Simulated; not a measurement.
# BeSe2O6, a composed functional: a self-consistent calculation at fixed positions

Program: an electronic-structure code (development build), plane waves with its own PAW datasets. The cell is a known structure type with other elements put in, at an estimated volume. It was generated, and needn't be a real material.

## Input

Lengths are in Å, energies in eV and positions fractional. Keys for the starting density, mixing and convergence are left out.

```yaml
crystal:
  lattice:
    - [4.793419, 0.0, 0.0]
    - [-2.39671, 4.151225, 0.0]
    - [0.0, 0.0, 4.832248]
  atoms:
    - { symbol: Be, position: [0.0, 0.0, 0.0] }
    - { symbol: Se, position: [0.33333, 0.66667, 0.5] }
    - { symbol: Se, position: [0.66667, 0.33333, 0.5] }
    - { symbol: O, position: [0.6243, 0.0, 0.2913] }
    - { symbol: O, position: [0.0, 0.6243, 0.2913] }
    - { symbol: O, position: [0.3757, 0.3757, 0.2913] }
    - { symbol: O, position: [0.0, 0.3757, 0.7087] }
    - { symbol: O, position: [0.3757, 0.0, 0.7087] }
    - { symbol: O, position: [0.6243, 0.6243, 0.7087] }
kpoints:
  mp_grid: { grid: [3, 3, 2], shift: [0, 0, 0] }
magnetization:
  spin_polarized: false
scf:
  occupations: { method: methfessel_paxton, width: 0.0995 }
hamiltonian:
  pseudopotentials: { kind: paw }
  xc:
    exchange: pbe
    correlation: pbe
    exx: [{ coeff: 0.254, omega: 0.898 }, { coeff: 0.094 }]
basis:
  ecutwfc: 420
```

## Result

The hybrid ran on the mesh above. Its free energy and density were then corrected to a 4×4×4 mesh, by adding the change that a PBE run showed between the two meshes.

- Free energy: -14421.9026 eV per cell, -1602.4336 eV per atom (its zero depends on the PAW datasets)
- Valence electrons: 70
- k-points at the start of the run: 6
- Spin: not polarised

Electrons near each atom are the smooth valence density's integral over a sphere (radii in Å: Be 1.31, Se 1.40, O 0.95). The spheres may overlap, only waves up to 11 Å⁻¹ are summed, and the values aren't ionic charges.

| Atom | Electrons |
|---|---|
| Be 1 | 0.96 |
| Se 2 | 17.48 |
| Se 3 | 17.48 |
| O 4 | 5.83 |
| O 5 | 5.83 |
| O 6 | 5.83 |
| O 7 | 5.83 |
| O 8 | 5.83 |
| O 9 | 5.83 |

Long-wave Fourier components of the smooth valence density, as its integral over the cell times exp(-iG·r), in electrons:

| h k l | d, Å | Re | Im |
|---|---|---|---|
| 0 0 1 | 4.832 | -33.6 | 0.00 |
| 0 1 0 | 4.151 | -16.0 | 0.00 |
| 1 0 0 | 4.151 | -16.0 | 0.00 |
| 1 -1 0 | 4.151 | -16.0 | 0.00 |
| 0 1 1 | 3.149 | 12.1 | 0.00 |
| 0 1 -1 | 3.149 | 12.1 | 0.00 |
| 1 0 1 | 3.149 | 12.1 | 0.00 |
| 1 0 -1 | 3.149 | 12.1 | 0.00 |
| 1 -1 1 | 3.149 | 12.1 | 0.00 |
| 1 -1 -1 | 3.149 | 12.1 | 0.00 |
| 0 0 2 | 2.416 | -1.13 | 0.00 |
| 1 -2 0 | 2.397 | 7.61 | 0.00 |
| 1 1 0 | 2.397 | 7.61 | 0.00 |
| 2 -1 0 | 2.397 | 7.61 | 0.00 |

This state isn't known to be the ground state.
